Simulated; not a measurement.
# Ti12O24, r2SCAN +U: a self-consistent calculation at fixed positions

Program: an electronic-structure code (development build), plane waves with its own PAW datasets. The cell is a crystal's, with a point defect. It was generated, and needn't be a real material.

## Input

Lengths are in Å, energies in eV and positions fractional. Keys for the starting density, mixing and convergence are left out.

```yaml
crystal:
  lattice:
    - [4.59960061, 4.59960061, 0.0]
    - [-4.59960061, 4.59960061, 0.0]
    - [0.0, 0.0, 8.90022718]
  atoms:
    - { symbol: Ti, position: [0.0, 0.0, 0.0] }
    - { symbol: Ti, position: [0.0, 0.0, 0.333333333] }
    - { symbol: Ti, position: [0.0, 0.0, 0.666666667] }
    - { symbol: Ti, position: [0.5, 0.5, 0.0] }
    - { symbol: Ti, position: [0.5, 0.5, 0.333333333] }
    - { symbol: Ti, position: [0.5, 0.5, 0.666666667] }
    - { symbol: Ti, position: [0.5, 0.0, 0.166666667] }
    - { symbol: Ti, position: [0.5, 0.0, 0.5] }
    - { symbol: Ti, position: [0.5, 0.0, 0.833333333] }
    - { symbol: Ti, position: [0.0, 0.5, 0.166666667] }
    - { symbol: Ti, position: [0.0, 0.5, 0.5] }
    - { symbol: Ti, position: [0.0, 0.5, 0.833333333] }
    - { symbol: O, position: [0.325080678, 0.0, 0.0] }
    - { symbol: O, position: [0.304, 0.0, 0.333333333] }
    - { symbol: O, position: [0.304, 0.0, 0.666666667] }
    - { symbol: O, position: [0.804, 0.5, 0.0] }
    - { symbol: O, position: [0.804, 0.5, 0.333333333] }
    - { symbol: O, position: [0.804, 0.5, 0.666666667] }
    - { symbol: O, position: [0.674919322, 0.0, 0.0] }
    - { symbol: O, position: [0.696, 0.0, 0.333333333] }
    - { symbol: O, position: [0.696, 0.0, 0.666666667] }
    - { symbol: O, position: [0.196, 0.5, 0.0] }
    - { symbol: O, position: [0.196, 0.5, 0.333333333] }
    - { symbol: O, position: [0.196, 0.5, 0.666666667] }
    - { symbol: O, position: [0.5, 0.696, 0.166666667] }
    - { symbol: O, position: [0.5, 0.696, 0.5] }
    - { symbol: O, position: [0.5, 0.696, 0.833333333] }
    - { symbol: O, position: [0.0, 0.209740752, 0.178350979] }
    - { symbol: O, position: [0.0, 0.196, 0.5] }
    - { symbol: O, position: [0.0, 0.209740752, 0.821649021] }
    - { symbol: O, position: [0.5, 0.304, 0.166666667] }
    - { symbol: O, position: [0.5, 0.304, 0.5] }
    - { symbol: O, position: [0.5, 0.304, 0.833333333] }
    - { symbol: O, position: [0.0, 0.790259248, 0.178350979] }
    - { symbol: O, position: [0.0, 0.804, 0.5] }
    - { symbol: O, position: [0.0, 0.790259248, 0.821649021] }
kpoints:
  mp_grid: { grid: [3, 3, 2], shift: [0.0, 0.0, 0.0] }
magnetization:
  spin_polarized: true
  initial_magnetization: 1.0
scf:
  occupations: { method: gaussian, width: 0.0189 }
hamiltonian:
  pseudopotentials: { kind: paw }
  xc: r2scan
  hubbard:
    projectors: all-electron-ortho-atomic
    sites: [{ species: Ti, l: d, u_eff: 5.23 }]
basis:
  ecutwfc: 500
total_charge: -1
```

## Result

- Free energy: -43694.4302 eV per cell, -1213.7342 eV per atom (its zero depends on the PAW datasets)
- Energy extrapolated to zero smearing: -43694.4302 eV per cell
- Valence electrons: 289
- k-points at the start of the run: 8
- Spin: collinear

Electrons near each atom are the smooth valence density's integral over a sphere (radii in Å: Ti 1.40, O 0.95). The spheres may overlap, only waves up to 11 Å⁻¹ are summed, and the values aren't ionic charges. The spin moments are the program's own, from other spheres that don't overlap.

| Atom | Electrons | Spin moment, μB |
|---|---|---|
| Ti 1 | 11.04 | -0.75 |
| Ti 2 | 11.82 | 0.00 |
| Ti 3 | 11.82 | 0.00 |
| Ti 4 | 11.76 | 0.00 |
| Ti 5 | 11.76 | 0.00 |
| Ti 6 | 11.76 | 0.00 |
| Ti 7 | 12.06 | 0.00 |
| Ti 8 | 11.76 | 0.00 |
| Ti 9 | 12.06 | 0.00 |
| Ti 10 | 12.05 | -0.01 |
| Ti 11 | 11.76 | 0.00 |
| Ti 12 | 12.05 | -0.01 |
| O 13 | 5.90 | 0.01 |
| O 14 | 5.86 | 0.00 |
| O 15 | 5.86 | 0.00 |
| O 16 | 5.86 | 0.00 |
| O 17 | 5.86 | 0.00 |
| O 18 | 5.86 | 0.00 |
| O 19 | 5.90 | 0.01 |
| O 20 | 5.86 | 0.00 |
| O 21 | 5.86 | 0.00 |
| O 22 | 5.86 | 0.00 |
| O 23 | 5.86 | 0.00 |
| O 24 | 5.86 | 0.00 |
| O 25 | 5.86 | 0.00 |
| O 26 | 5.86 | 0.00 |
| O 27 | 5.86 | 0.00 |
| O 28 | 5.86 | 0.00 |
| O 29 | 5.86 | 0.00 |
| O 30 | 5.86 | 0.00 |
| O 31 | 5.86 | 0.00 |
| O 32 | 5.86 | 0.00 |
| O 33 | 5.86 | 0.00 |
| O 34 | 5.86 | 0.00 |
| O 35 | 5.86 | 0.00 |
| O 36 | 5.86 | 0.00 |

Long-wave Fourier components of the smooth valence density, as its integral over the cell times exp(-iG·r), in electrons:

| h k l | d, Å | Re | Im |
|---|---|---|---|
| 0 0 1 | 8.900 | -1.48 | 0.00 |
| 0 1 0 | 6.505 | -1.85 | 0.00 |
| 1 0 0 | 6.505 | -1.21 | 0.00 |
| 0 1 1 | 5.252 | -1.23 | 0.00 |
| 0 1 -1 | 5.252 | -1.23 | 0.00 |
| 1 0 1 | 5.252 | -2.71 | 0.00 |
| 1 0 -1 | 5.252 | -2.71 | 0.00 |
| 1 1 0 | 4.600 | -3.05 | 0.00 |
| 1 -1 0 | 4.600 | -3.05 | 0.00 |
| 0 0 2 | 4.450 | -2.61 | 0.00 |
| 1 1 1 | 4.086 | -2.42 | 0.00 |
| 1 1 -1 | 4.086 | -2.42 | 0.00 |
| 1 -1 1 | 4.086 | -2.42 | 0.00 |
| 1 -1 -1 | 4.086 | -2.42 | 0.00 |

This state isn't known to be the ground state.
